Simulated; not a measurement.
# Ge2Zn2Cu4, r2SCAN: a self-consistent calculation at fixed positions

Program: an electronic-structure code (development build), plane waves with its own PAW datasets. The cell is a known structure type with other elements put in, at an estimated volume. It was generated, and needn't be a real material.

## Input

Lengths are in Å, energies in eV and positions fractional. Keys for the starting density, mixing and convergence are left out.

```yaml
crystal:
  lattice:
    - [0.0, 5.261507, 0.0]
    - [5.261507, 0.0, 0.0]
    - [2.630753, 2.630753, -5.184415]
  atoms:
    - { symbol: Ge, position: [0.5, 0.5, 0.0] }
    - { symbol: Ge, position: [0.25, 0.75, 0.5] }
    - { symbol: Zn, position: [0.0, 0.0, 0.0] }
    - { symbol: Zn, position: [0.75, 0.25, 0.5] }
    - { symbol: Cu, position: [0.375, 0.389, 0.75] }
    - { symbol: Cu, position: [0.611, 0.125, 0.25] }
    - { symbol: Cu, position: [0.875, 0.861, 0.75] }
    - { symbol: Cu, position: [0.139, 0.625, 0.25] }
kpoints:
  mp_grid: { grid: [4, 4, 4], shift: [0.0, 0.0, 0.5] }
magnetization:
  spin_polarized: false
scf:
  occupations: { method: fermi_dirac }
  lower_state_search: "off"
hamiltonian:
  pseudopotentials: { kind: paw }
  xc: r2scan
basis:
  ecutwfc: 500
```

## Result

- Free energy: -41776.5022 eV per cell, -5222.0628 eV per atom (its zero depends on the PAW datasets)
- Energy extrapolated to zero smearing: -41776.4546 eV per cell
- Valence electrons: 128
- k-points at the start of the run: 11
- Spin: not polarised

Electrons near each atom are the smooth valence density's integral over a sphere (radii in Å: Ge 1.40, Zn 1.40, Cu 1.40). The spheres may overlap, only waves up to 11 Å⁻¹ are summed, and the values aren't ionic charges.

| Atom | Electrons |
|---|---|
| Ge 1 | 13.36 |
| Ge 2 | 13.36 |
| Zn 3 | 11.47 |
| Zn 4 | 11.47 |
| Cu 5 | 18.87 |
| Cu 6 | 18.87 |
| Cu 7 | 18.87 |
| Cu 8 | 18.87 |

Long-wave Fourier components of the smooth valence density, as its integral over the cell times exp(-iG·r), in electrons:

| h k l | d, Å | Re | Im |
|---|---|---|---|
| 0 1 1 | 4.692 | -3.71 | -3.71 |
| 1 0 1 | 4.692 | -3.71 | 3.71 |
| 0 1 0 | 4.692 | -3.71 | 3.71 |
| 1 0 0 | 4.692 | -3.71 | -3.71 |
| 1 1 2 | 3.023 | 36.2 | -58.1 |
| 1 1 0 | 3.023 | 36.2 | 58.1 |
| 1 -1 1 | 3.023 | 36.2 | 58.1 |
| 1 -1 -1 | 3.023 | 36.2 | -58.1 |
| 0 1 2 | 2.889 | 0.60 | -0.60 |
| 0 1 -1 | 2.889 | 0.60 | 0.60 |
| 1 0 2 | 2.889 | 0.60 | 0.60 |
| 1 0 -1 | 2.889 | 0.60 | -0.60 |
| 0 2 1 | 2.631 | -20.7 | 0.00 |
| 2 0 1 | 2.631 | -20.7 | 0.00 |

This state isn't known to be the ground state.
